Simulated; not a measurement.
# K2CdSe2O6, a composed functional: a self-consistent calculation at fixed positions

Program: an electronic-structure code (development build), plane waves with its own PAW datasets. The cell is strained, with displaced atoms. It was generated, and needn't be a real material.

## Input

Lengths are in Å, energies in eV and positions fractional. Keys for the starting density, mixing and convergence are left out.

```yaml
crystal:
  lattice:
    - [5.820186, -0.057199, 0.10337]
    - [-2.959629, 4.87098, -0.037544]
    - [0.147618, -3.210149, 6.406073]
  atoms:
    - { symbol: K, position: [0.801073, 0.588169, 0.413955] }
    - { symbol: K, position: [0.224148, 0.406438, 0.58519] }
    - { symbol: Cd, position: [0.993806, 0.976872, 0.969612] }
    - { symbol: Se, position: [0.601516, 0.236794, 0.860658] }
    - { symbol: Se, position: [0.354256, 0.727737, 0.130316] }
    - { symbol: O, position: [0.748322, 0.978386, 0.74981] }
    - { symbol: O, position: [0.78031, 0.504673, 0.765627] }
    - { symbol: O, position: [0.26517, 0.006968, 0.769985] }
    - { symbol: O, position: [0.263787, 0.011779, 0.248352] }
    - { symbol: O, position: [0.727461, 0.974571, 0.225782] }
    - { symbol: O, position: [0.237373, 0.498738, 0.253595] }
kpoints:
  mp_grid: { grid: [4, 4, 3], shift: [0.0, 0.0, 0.5] }
magnetization:
  spin_polarized: false
scf:
  occupations: { method: gaussian, width: 0.03 }
  lower_state_search: "off"
hamiltonian:
  pseudopotentials: { kind: paw }
  xc: { exchange: pbe, correlation: lda }
basis:
  ecutwfc: 420
```

## Result

- Free energy: -25889.6654 eV per cell, -2353.6059 eV per atom (its zero depends on the PAW datasets)
- Energy extrapolated to zero smearing: -25889.6654 eV per cell
- Valence electrons: 106
- k-points at the start of the run: 26
- Spin: not polarised

Electrons near each atom are the smooth valence density's integral over a sphere (radii in Å: K 1.40, Cd 1.40, Se 1.40, O 0.95). The spheres may overlap, only waves up to 11 Å⁻¹ are summed, and the values aren't ionic charges.

| Atom | Electrons |
|---|---|
| K 1 | 7.85 |
| K 2 | 7.85 |
| Cd 3 | 18.88 |
| Se 4 | 16.40 |
| Se 5 | 16.16 |
| O 6 | 5.61 |
| O 7 | 5.77 |
| O 8 | 5.87 |
| O 9 | 5.63 |
| O 10 | 5.65 |
| O 11 | 5.75 |

Long-wave Fourier components of the smooth valence density, as its integral over the cell times exp(-iG·r), in electrons:

| h k l | d, Å | Re | Im |
|---|---|---|---|
| 0 0 1 | 6.412 | 25.4 | 3.78 |
| 1 -1 0 | 4.835 | 2.28 | -2.56 |
| 1 0 0 | 4.826 | 1.02 | -2.20 |
| 0 1 -1 | 4.688 | 4.00 | -2.25 |
| 1 -1 1 | 4.510 | 19.0 | 1.81 |
| 1 0 -1 | 4.337 | 18.7 | -2.10 |
| 0 1 0 | 4.336 | 14.8 | 3.13 |
| 1 0 1 | 3.506 | -15.0 | 1.04 |
| 1 -1 -1 | 3.429 | -16.1 | -4.88 |
| 0 1 -2 | 3.401 | -17.1 | -4.03 |
| 0 0 2 | 3.206 | -12.0 | 5.87 |
| 1 -1 2 | 3.098 | 44.6 | 3.92 |
| 0 1 1 | 3.021 | 38.9 | 6.90 |
| 1 0 -2 | 2.988 | 37.3 | -4.06 |

This state isn't known to be the ground state.
